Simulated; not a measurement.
# GaTa4Se8, PBE: a self-consistent calculation at fixed positions

Program: an electronic-structure code (development build), plane waves with its own PAW datasets. The cell is disordered. It was generated, and needn't be a real material.

## Input

Lengths are in Å, energies in eV and positions fractional. Keys for the starting density, mixing and convergence are left out.

```yaml
crystal:
  lattice:
    - [6.906296, -0.343739, -0.728123]
    - [1.476064, 6.817603, 0.37424]
    - [1.969327, -0.042719, 6.433176]
  atoms:
    - { symbol: Ga, position: [0.936993, 0.799647, 0.483537] }
    - { symbol: Ta, position: [0.247225, 0.108859, 0.683711] }
    - { symbol: Ta, position: [0.553833, 0.33146, 0.318887] }
    - { symbol: Ta, position: [0.863847, 0.786434, 0.936931] }
    - { symbol: Ta, position: [0.028883, 0.113707, 0.15798] }
    - { symbol: Se, position: [0.233273, 0.553828, 0.70352] }
    - { symbol: Se, position: [0.739669, 0.405061, 0.892772] }
    - { symbol: Se, position: [0.66816, 0.072165, 0.67146] }
    - { symbol: Se, position: [0.903365, 0.323876, 0.529401] }
    - { symbol: Se, position: [0.327561, 0.812291, 0.376784] }
    - { symbol: Se, position: [0.607101, 0.632353, 0.584107] }
    - { symbol: Se, position: [0.474274, 0.039559, 0.055219] }
    - { symbol: Se, position: [0.060613, 0.525711, 0.219212] }
kpoints:
  mp_grid: { grid: [3, 3, 3], shift: [0.5, 0.0, 0.0] }
magnetization:
  spin_polarized: false
scf:
  occupations: { method: fermi_dirac }
  lower_state_search: "off"
hamiltonian:
  pseudopotentials: { kind: paw }
  xc: pbe
basis:
  ecutwfc: 420
```

## Result

- Free energy: -87255.3512 eV per cell, -6711.9501 eV per atom (its zero depends on the PAW datasets)
- Energy extrapolated to zero smearing: -87255.1293 eV per cell
- Valence electrons: 193
- k-points at the start of the run: 14
- Spin: not polarised

Electrons near each atom are the smooth valence density's integral over a sphere (radii in Å: Ga 1.40, Ta 1.40, Se 1.40). The spheres may overlap, only waves up to 11 Å⁻¹ are summed, and the values aren't ionic charges.

| Atom | Electrons |
|---|---|
| Ga 1 | 11.94 |
| Ta 2 | 10.67 |
| Ta 3 | 10.66 |
| Ta 4 | 10.69 |
| Ta 5 | 10.70 |
| Se 6 | 14.82 |
| Se 7 | 14.92 |
| Se 8 | 15.06 |
| Se 9 | 15.08 |
| Se 10 | 14.92 |
| Se 11 | 14.98 |
| Se 12 | 14.90 |
| Se 13 | 14.95 |

Long-wave Fourier components of the smooth valence density, as its integral over the cell times exp(-iG·r), in electrons:

| h k l | d, Å | Re | Im |
|---|---|---|---|
| 0 1 0 | 6.878 | -6.14 | -1.61 |
| 1 0 0 | 6.759 | 5.24 | 13.0 |
| 0 0 1 | 6.583 | -25.1 | 10.3 |
| 1 0 1 | 5.200 | -18.3 | -6.23 |
| 1 1 0 | 5.195 | -2.21 | -3.08 |
| 0 1 1 | 4.957 | 13.3 | -15.9 |
| 0 1 -1 | 4.578 | 7.44 | -8.28 |
| 1 1 1 | 4.534 | -22.7 | 7.85 |
| 1 -1 0 | 4.517 | -29.3 | -8.56 |
| 1 0 -1 | 4.346 | 16.2 | 12.8 |
| 1 -1 1 | 3.846 | -9.31 | -4.57 |
| 1 1 -1 | 3.737 | -13.2 | 6.93 |
| 1 -1 -1 | 3.615 | 6.17 | -24.9 |
| 0 2 0 | 3.439 | 9.92 | -8.43 |

This state isn't known to be the ground state.
